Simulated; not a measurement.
# CdNi3N, HSE06: a self-consistent calculation at fixed positions

Program: an electronic-structure code (development build), plane waves with its own PAW datasets. The cell matches entry 1563188 of the Crystallography Open Database, at 0.978 times its volume per atom.

## Input

Lengths are in Å, energies in eV and positions fractional. Keys for the starting density, mixing and convergence are left out.

```yaml
crystal:
  lattice:
    - [3.81951208, 0.0, 0.0]
    - [0.0, 3.81951208, 0.0]
    - [0.0, 0.0, 3.81951208]
  atoms:
    - { symbol: Cd, position: [0.0, 0.0, 0.0] }
    - { symbol: Ni, position: [0.0, 0.5, 0.5], spin: 2.0 }
    - { symbol: Ni, position: [0.5, 0.0, 0.5], spin: 2.0 }
    - { symbol: Ni, position: [0.5, 0.5, 0.0], spin: 2.0 }
    - { symbol: "N", position: [0.5, 0.5, 0.5] }
kpoints:
  mp_grid: { grid: [5, 5, 5], shift: [0, 0, 0] }
magnetization:
  spin_polarized: true
scf:
  occupations: { method: fermi_dirac }
hamiltonian:
  pseudopotentials: { kind: paw }
  xc: hse06
basis:
  ecutwfc: 420
```

## Result

- Free energy: -26155.5949 eV per cell, -5231.1190 eV per atom (its zero depends on the PAW datasets)
- Energy extrapolated to zero smearing: -26155.5794 eV per cell
- Valence electrons: 79
- k-points at the start of the run: 10
- Spin: collinear
- Total spin moment of the cell: about 1.1 μB

Electrons near each atom are the smooth valence density's integral over a sphere (radii in Å: Cd 1.40, Ni 1.38, N 1.02). The spheres may overlap, only waves up to 11 Å⁻¹ are summed, and the values aren't ionic charges. The spin moments are the program's own, from other spheres that don't overlap.

| Atom | Electrons | Spin moment, μB |
|---|---|---|
| Cd 1 | 19.08 | -0.04 |
| Ni 2 | 18.24 | 0.46 |
| Ni 3 | 18.24 | 0.46 |
| Ni 4 | 18.24 | 0.46 |
| N 5 | 5.15 | -0.18 |

Long-wave Fourier components of the smooth valence density, as its integral over the cell times exp(-iG·r), in electrons:

| h k l | d, Å | Re | Im |
|---|---|---|---|
| 0 0 1 | 3.820 | -3.48 | 0.00 |
| 0 1 0 | 3.820 | -3.48 | 0.00 |
| 1 0 0 | 3.820 | -3.48 | 0.00 |
| 0 1 1 | 2.701 | 2.54 | 0.00 |
| 0 1 -1 | 2.701 | 2.54 | 0.00 |
| 1 0 1 | 2.701 | 2.54 | 0.00 |
| 1 0 -1 | 2.701 | 2.54 | 0.00 |
| 1 1 0 | 2.701 | 2.54 | 0.00 |
| 1 -1 0 | 2.701 | 2.54 | 0.00 |
| 1 1 1 | 2.205 | 42.0 | 0.00 |
| 1 1 -1 | 2.205 | 42.0 | 0.00 |
| 1 -1 1 | 2.205 | 42.0 | 0.00 |
| 1 -1 -1 | 2.205 | 42.0 | 0.00 |
| 0 0 2 | 1.910 | 41.0 | 0.00 |

This state isn't known to be the ground state.
